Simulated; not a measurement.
# Cd2C2O6, r2SCAN: a self-consistent calculation at fixed positions

Program: an electronic-structure code (development build), plane waves with its own PAW datasets. The cell is a known structure type with other elements put in, then strained and with its atoms displaced. It was generated, and needn't be a real material.

## Input

Lengths are in Å, energies in eV and positions fractional. Keys for the starting density, mixing and convergence are left out.

```yaml
crystal:
  lattice:
    - [5.015581, 0.011805, 0.11719]
    - [-2.497567, 4.243762, 0.104673]
    - [-2.392804, 1.590151, 4.529477]
  atoms:
    - { symbol: Cd, position: [0.361718, 0.620316, 0.076514] }
    - { symbol: Cd, position: [0.627185, 0.336943, 0.912386] }
    - { symbol: C, position: [0.147958, 0.828538, 0.463158] }
    - { symbol: C, position: [0.83533, 0.146907, 0.519914] }
    - { symbol: O, position: [0.563735, 0.834861, 0.700981] }
    - { symbol: O, position: [0.219542, 0.023842, 0.736589] }
    - { symbol: O, position: [0.974475, 0.455713, 0.736272] }
    - { symbol: O, position: [0.4501, 0.212326, 0.256521] }
    - { symbol: O, position: [0.80668, 0.962392, 0.2846] }
    - { symbol: O, position: [0.046969, 0.535129, 0.268827] }
kpoints:
  mp_grid: { grid: [4, 5, 4], shift: [0.5, 0.5, 0.5] }
magnetization:
  spin_polarized: false
scf:
  occupations: { method: gaussian, width: 0.0668 }
  lower_state_search: "off"
hamiltonian:
  pseudopotentials: { kind: paw }
  xc: r2scan
basis:
  ecutwfc: 500
```

## Result

- Free energy: -20430.4590 eV per cell, -2043.0459 eV per atom (its zero depends on the PAW datasets)
- Energy extrapolated to zero smearing: -20430.4590 eV per cell
- Valence electrons: 84
- k-points at the start of the run: 40
- Spin: not polarised

Electrons near each atom are the smooth valence density's integral over a sphere (radii in Å: Cd 1.40, C 1.06, O 0.95). The spheres may overlap, only waves up to 11 Å⁻¹ are summed, and the values aren't ionic charges.

| Atom | Electrons |
|---|---|
| Cd 1 | 19.40 |
| Cd 2 | 19.26 |
| C 3 | 3.16 |
| C 4 | 3.28 |
| O 5 | 5.64 |
| O 6 | 5.61 |
| O 7 | 5.63 |
| O 8 | 5.68 |
| O 9 | 5.59 |
| O 10 | 5.58 |

Long-wave Fourier components of the smooth valence density, as its integral over the cell times exp(-iG·r), in electrons:

| h k l | d, Å | Re | Im |
|---|---|---|---|
| 0 0 1 | 4.520 | 18.5 | 0.63 |
| 1 0 0 | 4.214 | -15.3 | -1.12 |
| 1 -1 -1 | 4.106 | -14.9 | 2.58 |
| 0 1 0 | 3.960 | -12.8 | -2.86 |
| 0 1 1 | 3.727 | -12.5 | -0.88 |
| 1 -1 0 | 3.640 | -12.0 | 0.79 |
| 1 0 -1 | 3.516 | -11.9 | -0.81 |
| 1 0 1 | 2.777 | -23.2 | -2.90 |
| 1 -1 -2 | 2.663 | -20.9 | 4.08 |
| 0 1 -1 | 2.553 | -21.6 | -4.43 |
| 2 -1 -1 | 2.506 | 14.6 | -1.20 |
| 1 1 0 | 2.464 | 14.5 | 5.44 |
| 1 -2 -1 | 2.460 | 17.6 | -5.38 |
| 0 1 2 | 2.370 | 7.07 | 2.27 |

This state isn't known to be the ground state.
